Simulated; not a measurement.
# ThSe, HSE06: a self-consistent calculation at fixed positions

Program: an electronic-structure code (development build), plane waves with its own PAW datasets. The cell is a known structure type with other elements put in, then strained and with its atoms displaced. It was generated, and needn't be a real material.

## Input

Lengths are in Å, energies in eV and positions fractional. Keys for the starting density, mixing and convergence are left out.

```yaml
crystal:
  lattice:
    - [-0.027363, 3.009342, 2.975834]
    - [3.136569, -0.081272, 3.029743]
    - [3.151424, 3.078106, -0.096126]
  atoms:
    - { symbol: Th, position: [0.503897, 0.508857, 0.49149] }
    - { symbol: Se, position: [0.004638, 0.984424, 0.992134] }
kpoints:
  mp_grid: { grid: [3, 3, 3], shift: [0, 0, 0] }
magnetization:
  spin_polarized: false
scf:
  occupations: { method: fermi_dirac }
hamiltonian:
  pseudopotentials: { kind: paw }
  xc: hse06
basis:
  ecutwfc: 420
```

## Result

The hybrid ran on the mesh above. Its free energy and density were then corrected to a 5×5×5 mesh, by adding the change that a PBE run showed between the two meshes.

- Free energy: -18709.4664 eV per cell, -9354.7332 eV per atom (its zero depends on the PAW datasets)
- Valence electrons: 28
- k-points at the start of the run: 14
- Spin: not polarised

Electrons near each atom are the smooth valence density's integral over a sphere (radii in Å: Th 1.40, Se 1.40). The spheres may overlap, only waves up to 11 Å⁻¹ are summed, and the values aren't ionic charges.

| Atom | Electrons |
|---|---|
| Th 1 | 8.43 |
| Se 2 | 15.16 |

Long-wave Fourier components of the smooth valence density, as the integral over the cell of the density times exp(-iG·r), in electrons:

| h k l | d, Å | Re | Im |
|---|---|---|---|
| 0 0 1 | 3.646 | 6.91 | 0.32 |
| 0 1 0 | 3.623 | 6.88 | 1.50 |
| 1 0 0 | 3.536 | 6.99 | -0.23 |
| 1 1 1 | 3.495 | 6.93 | 1.56 |
| 0 1 1 | 3.157 | 15.2 | 1.63 |
| 1 0 1 | 3.082 | 14.9 | 0.34 |
| 1 1 0 | 3.048 | 14.7 | 0.44 |
| 0 1 -1 | 2.222 | 10.2 | 0.24 |
| 1 -1 0 | 2.210 | 10.1 | -1.04 |
| 1 0 -1 | 2.208 | 10.2 | -0.80 |
| 1 1 2 | 2.200 | 10.0 | 1.47 |
| 1 2 1 | 2.178 | 9.79 | 1.69 |
| 2 1 1 | 2.116 | 9.54 | 0.66 |
| 0 1 2 | 1.907 | 6.41 | 1.37 |

This state isn't known to be the ground state.
